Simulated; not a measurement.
# Mo6Rh4As5, r2SCAN: a self-consistent calculation at fixed positions

Program: an electronic-structure code (development build), plane waves with its own PAW datasets. The system is an isolated atom, molecule or cluster in a periodic box.

## Input

Lengths are in Å, energies in eV and positions fractional. Keys for the starting density, mixing and convergence are left out.

```yaml
crystal:
  lattice:
    - [14.657645, 0.0, 0.0]
    - [0.0, 14.657645, 0.0]
    - [0.0, 0.0, 14.657645]
  atoms:
    - { symbol: Mo, position: [0.386547019, 0.5, 0.286120303] }
    - { symbol: Rh, position: [0.337565473, 0.5, 0.471678031] }
    - { symbol: As, position: [0.290677156, 0.5, 0.625007312] }
    - { symbol: Rh, position: [0.458972723, 0.373890753, 0.409174375] }
    - { symbol: Mo, position: [0.619314021, 0.373890753, 0.530275208] }
    - { symbol: Mo, position: [0.409991177, 0.373890753, 0.594732103] }
    - { symbol: As, position: [0.5, 0.247781505, 0.5] }
    - { symbol: Rh, position: [0.458972723, 0.626109247, 0.409174375] }
    - { symbol: Mo, position: [0.595869862, 0.5, 0.350577198] }
    - { symbol: Rh, position: [0.546888317, 0.5, 0.653329281] }
    - { symbol: Mo, position: [0.619314021, 0.626109247, 0.530275208] }
    - { symbol: Mo, position: [0.409991177, 0.626109247, 0.594732103] }
    - { symbol: As, position: [0.5, 0.5, 0.5] }
    - { symbol: As, position: [0.709322844, 0.5, 0.625007312] }
    - { symbol: As, position: [0.5, 0.752218495, 0.5] }
kpoints:
  mp_grid: { grid: [1, 1, 1], shift: [0.0, 0.0, 0.0] }
magnetization:
  spin_polarized: false
scf:
  occupations: { method: gaussian, width: 0.0368 }
  lower_state_search: "off"
hamiltonian:
  pseudopotentials: { kind: paw }
  xc: r2scan
basis:
  ecutwfc: 500
```

## Result

- Free energy: -79761.5323 eV per cell, -5317.4355 eV per atom (its zero depends on the PAW datasets)
- Energy extrapolated to zero smearing: -79761.5132 eV per cell
- Valence electrons: 227
- k-points at the start of the run: 1
- Spin: not polarised

Electrons near each atom are the smooth valence density's integral over a sphere (radii in Å: Mo 1.40, Rh 1.40, As 1.40). The spheres may overlap, only waves up to 11 Å⁻¹ are summed, and the values aren't ionic charges.

| Atom | Electrons |
|---|---|
| Mo 1 | 12.22 |
| Rh 2 | 16.33 |
| As 3 | 14.15 |
| Rh 4 | 16.34 |
| Mo 5 | 12.38 |
| Mo 6 | 12.40 |
| As 7 | 14.11 |
| Rh 8 | 16.34 |
| Mo 9 | 12.23 |
| Rh 10 | 16.29 |
| Mo 11 | 12.38 |
| Mo 12 | 12.40 |
| As 13 | 14.97 |
| As 14 | 14.04 |
| As 15 | 14.11 |

Long-wave Fourier components of the smooth valence density, as its integral over the cell times exp(-iG·r), in electrons:

| h k l | d, Å | Re | Im |
|---|---|---|---|
| 0 0 1 | 14.658 | -179 | 9.86 |
| 0 1 0 | 14.658 | -165 | 0.00 |
| 1 0 0 | 14.658 | -173 | -15.1 |
| 0 1 1 | 10.364 | 123 | -9.21 |
| 0 1 -1 | 10.364 | 123 | 9.21 |
| 1 0 1 | 10.364 | 130 | 12.7 |
| 1 0 -1 | 10.364 | 147 | 6.71 |
| 1 1 0 | 10.364 | 117 | 13.4 |
| 1 -1 0 | 10.364 | 117 | 13.4 |
| 1 1 1 | 8.463 | -79.4 | -11.7 |
| 1 1 -1 | 8.463 | -96.4 | -6.68 |
| 1 -1 1 | 8.463 | -79.4 | -11.7 |
| 1 -1 -1 | 8.463 | -96.4 | -6.68 |
| 0 0 2 | 7.329 | 81.5 | -23.3 |

This state isn't known to be the ground state.
